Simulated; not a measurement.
# Sr4Sn2S8, r2SCAN: a self-consistent calculation at fixed positions

Program: an electronic-structure code (development build), plane waves with its own PAW datasets. The cell matches entry 1536641 of the Crystallography Open Database, at 1.045 times its volume per atom.

## Input

Lengths are in Å, energies in eV and positions fractional. Keys for the starting density, mixing and convergence are left out.

```yaml
crystal:
  lattice:
    - [-10.12324, 0.0, 0.0]
    - [0.0, -5.231068, 3.674685]
    - [0.0, 5.231068, 3.674685]
  atoms:
    - { symbol: Sr, position: [0.0, 0.20747, 0.20747] }
    - { symbol: Sr, position: [0.5, 0.20747, 0.20747] }
    - { symbol: Sr, position: [0.75, 0.47938, 0.85786] }
    - { symbol: Sr, position: [0.25, 0.85786, 0.47938] }
    - { symbol: Sn, position: [0.75, 0.90394, 0.45694] }
    - { symbol: Sn, position: [0.25, 0.45694, 0.90394] }
    - { symbol: S, position: [0.9438, 0.09856, 0.64564] }
    - { symbol: S, position: [0.0562, 0.64564, 0.09856] }
    - { symbol: S, position: [0.5562, 0.09856, 0.64564] }
    - { symbol: S, position: [0.4438, 0.64564, 0.09856] }
    - { symbol: S, position: [0.75, 0.5092, 0.3848] }
    - { symbol: S, position: [0.25, 0.3848, 0.5092] }
    - { symbol: S, position: [0.75, 0.9522, 0.0936] }
    - { symbol: S, position: [0.25, 0.0936, 0.9522] }
kpoints:
  mp_grid: { grid: [2, 3, 3], shift: [0.0, 0.5, 0.5] }
magnetization:
  spin_polarized: false
scf:
  occupations: { method: fermi_dirac }
  lower_state_search: "off"
hamiltonian:
  pseudopotentials: { kind: paw }
  xc: r2scan
basis:
  ecutwfc: 500
```

## Result

- Free energy: -33567.0784 eV per cell, -2397.6485 eV per atom (its zero depends on the PAW datasets)
- Energy extrapolated to zero smearing: -33567.0784 eV per cell
- Valence electrons: 116
- k-points at the start of the run: 8
- Spin: not polarised

Electrons near each atom are the smooth valence density's integral over a sphere (radii in Å: Sr 1.40, Sn 1.40, S 1.32). The spheres may overlap, only waves up to 11 Å⁻¹ are summed, and the values aren't ionic charges.

| Atom | Electrons |
|---|---|
| Sr 1 | 7.98 |
| Sr 2 | 7.98 |
| Sr 3 | 7.97 |
| Sr 4 | 7.97 |
| Sn 5 | 12.35 |
| Sn 6 | 12.35 |
| S 7 | 5.33 |
| S 8 | 5.33 |
| S 9 | 5.33 |
| S 10 | 5.33 |
| S 11 | 5.36 |
| S 12 | 5.36 |
| S 13 | 5.41 |
| S 14 | 5.41 |

Long-wave Fourier components of the smooth valence density, as the integral over the cell of the density times exp(-iG·r), in electrons:

| h k l | d, Å | Re | Im |
|---|---|---|---|
| 0 0 1 | 6.014 | 1.91 | -8.60 |
| 0 1 0 | 6.014 | 1.91 | -8.60 |
| 0 1 -1 | 5.231 | -22.5 | 0.00 |
| 1 0 1 | 5.170 | 5.67 | -12.3 |
| 1 0 -1 | 5.170 | -5.67 | -12.3 |
| 1 1 0 | 5.170 | -5.67 | 12.3 |
| 1 -1 0 | 5.170 | 5.67 | 12.3 |
| 2 0 0 | 5.062 | -26.4 | 0.00 |
| 1 1 -1 | 4.647 | -1.37 | 0.00 |
| 1 -1 1 | 4.647 | 1.37 | 0.00 |
| 2 0 1 | 3.873 | 7.62 | -13.7 |
| 2 0 -1 | 3.873 | 7.62 | 13.7 |
| 2 1 0 | 3.873 | 7.62 | -13.7 |
| 2 -1 0 | 3.873 | 7.62 | 13.7 |

This state isn't known to be the ground state.
